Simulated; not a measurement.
# Au6Cl2, Hartree-Fock: a self-consistent calculation at fixed positions

Program: an electronic-structure code (development build), plane waves with its own PAW datasets. The cell is a crystal's, with a point defect. It was generated, and needn't be a real material.

## Input

Lengths are in Å, energies in eV and positions fractional. Keys for the starting density, mixing and convergence are left out.

```yaml
crystal:
  lattice:
    - [3.630454, -0.000294, 0.023421]
    - [1.81566, -5.357854, 0.052627]
    - [-0.051112, 0.060498, -7.944118]
  atoms:
    - { symbol: Au, position: [0.610377, 0.763335, 0.922141] }
    - { symbol: Au, position: [0.373463, 0.185769, 0.451688] }
    - { symbol: Au, position: [0.36923, 0.253594, 0.046472] }
    - { symbol: Au, position: [0.589473, 0.794802, 0.555337] }
    - { symbol: Au, position: [0.066657, 0.836585, 0.754889] }
    - { symbol: Cl, position: [0.909651, 0.187923, 0.263102] }
    - { symbol: Au, position: [0.835324, 0.340605, 0.747106] }
    - { symbol: Cl, position: [0.188113, 0.648248, 0.225766] }
kpoints:
  mp_grid: { grid: [3, 2, 1], shift: [0, 0, 0] }
magnetization:
  spin_polarized: false
scf:
  occupations: { method: fermi_dirac, width: 0.0326 }
hamiltonian:
  pseudopotentials: { kind: paw }
  xc: hf
basis:
  ecutwfc: 420
```

## Result

The hybrid ran on the mesh above. Its free energy and density were then corrected to a 5×4×3 mesh, by adding the change that a PBE run showed between the two meshes.

- Free energy: -80229.0142 eV per cell, -10028.6268 eV per atom (its zero depends on the PAW datasets)
- Valence electrons: 128
- k-points at the start of the run: 4
- Spin: not polarised

Electrons near each atom are the smooth valence density's integral over a sphere (radii in Å: Au 1.40, Cl 1.28). The spheres may overlap, only waves up to 11 Å⁻¹ are summed, and the values aren't ionic charges.

| Atom | Electrons |
|---|---|
| Au 1 | 18.32 |
| Au 2 | 18.22 |
| Au 3 | 17.84 |
| Au 4 | 18.33 |
| Au 5 | 18.62 |
| Cl 6 | 6.56 |
| Au 7 | 17.86 |
| Cl 8 | 6.31 |

Long-wave Fourier components of the smooth valence density, as its integral over the cell times exp(-iG·r), in electrons:

| h k l | d, Å | Re | Im |
|---|---|---|---|
| 0 0 1 | 7.943 | -0.26 | 26.5 |
| 0 1 0 | 5.357 | 10.2 | 0.17 |
| 0 1 -1 | 4.473 | 12.2 | -1.11 |
| 0 1 1 | 4.410 | -30.1 | 1.23 |
| 0 0 2 | 3.971 | 4.54 | 2.63 |
| 1 1 0 | 3.438 | -18.4 | -7.22 |
| 1 0 0 | 3.438 | -15.5 | 0.75 |
| 0 1 -2 | 3.214 | 10.7 | -6.70 |
| 1 1 -1 | 3.175 | -12.0 | -4.24 |
| 0 1 2 | 3.167 | 5.74 | -0.45 |
| 1 0 -1 | 3.164 | 20.0 | -10.3 |
| 1 0 1 | 3.147 | -16.3 | 9.23 |
| 1 1 1 | 3.136 | 19.4 | 14.2 |
| 0 2 0 | 2.679 | -49.5 | 14.3 |

This state isn't known to be the ground state.
